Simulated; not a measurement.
# AsMgAg, r2SCAN: a self-consistent calculation at fixed positions

Program: an electronic-structure code (development build), plane waves with its own PAW datasets. The cell is a crystal's, with a point defect. It was generated, and needn't be a real material.

## Input

Lengths are in Å, energies in eV and positions fractional. Keys for the starting density, mixing and convergence are left out.

```yaml
crystal:
  lattice:
    - [-0.007986, 3.140435, 3.111764]
    - [3.107552, -0.0027, 3.106477]
    - [3.11296, 3.140557, -0.008108]
  atoms:
    - { symbol: As, position: [0.215919, 0.263323, 0.233031] }
    - { symbol: Mg, position: [0.003978, 0.025334, 0.967026] }
    - { symbol: Ag, position: [0.534938, 0.54796, 0.458958] }
kpoints:
  mp_grid: { grid: [5, 5, 5], shift: [0.0, 0.5, 0.0] }
magnetization:
  spin_polarized: false
scf:
  occupations: { method: fermi_dirac, width: 0.011 }
  lower_state_search: "off"
hamiltonian:
  pseudopotentials: { kind: paw }
  xc: r2scan
basis:
  ecutwfc: 500
```

## Result

- Free energy: -14395.9594 eV per cell, -4798.6531 eV per atom (its zero depends on the PAW datasets)
- Energy extrapolated to zero smearing: -14395.9594 eV per cell
- Valence electrons: 44
- k-points at the start of the run: 63
- Spin: not polarised

Electrons near each atom are the smooth valence density's integral over a sphere (radii in Å: As 1.40, Mg 1.40, Ag 1.40). The spheres may overlap, only waves up to 11 Å⁻¹ are summed, and the values aren't ionic charges.

| Atom | Electrons |
|---|---|
| As 1 | 14.34 |
| Mg 2 | 8.92 |
| Ag 3 | 18.18 |

Long-wave Fourier components of the smooth valence density, as the integral over the cell of the density times exp(-iG·r), in electrons:

| h k l | d, Å | Re | Im |
|---|---|---|---|
| 0 0 1 | 3.611 | -5.09 | -13.3 |
| 1 0 0 | 3.611 | -3.85 | -8.14 |
| 0 1 0 | 3.603 | -6.99 | -8.24 |
| 1 1 1 | 3.599 | -8.75 | 14.8 |
| 1 0 1 | 3.142 | 10.2 | -1.51 |
| 0 1 1 | 3.114 | 9.75 | -0.46 |
| 1 1 0 | 3.113 | 8.01 | -9.16 |
| 1 -1 0 | 2.213 | 23.1 | 3.89 |
| 0 1 -1 | 2.212 | 21.5 | -8.74 |
| 1 1 2 | 2.211 | 22.8 | 3.96 |
| 2 1 1 | 2.210 | 21.6 | -1.06 |
| 1 0 -1 | 2.207 | 22.1 | -4.96 |
| 1 2 1 | 2.197 | 21.7 | -4.71 |
| 1 0 2 | 1.892 | -5.03 | 5.88 |

This state isn't known to be the ground state.
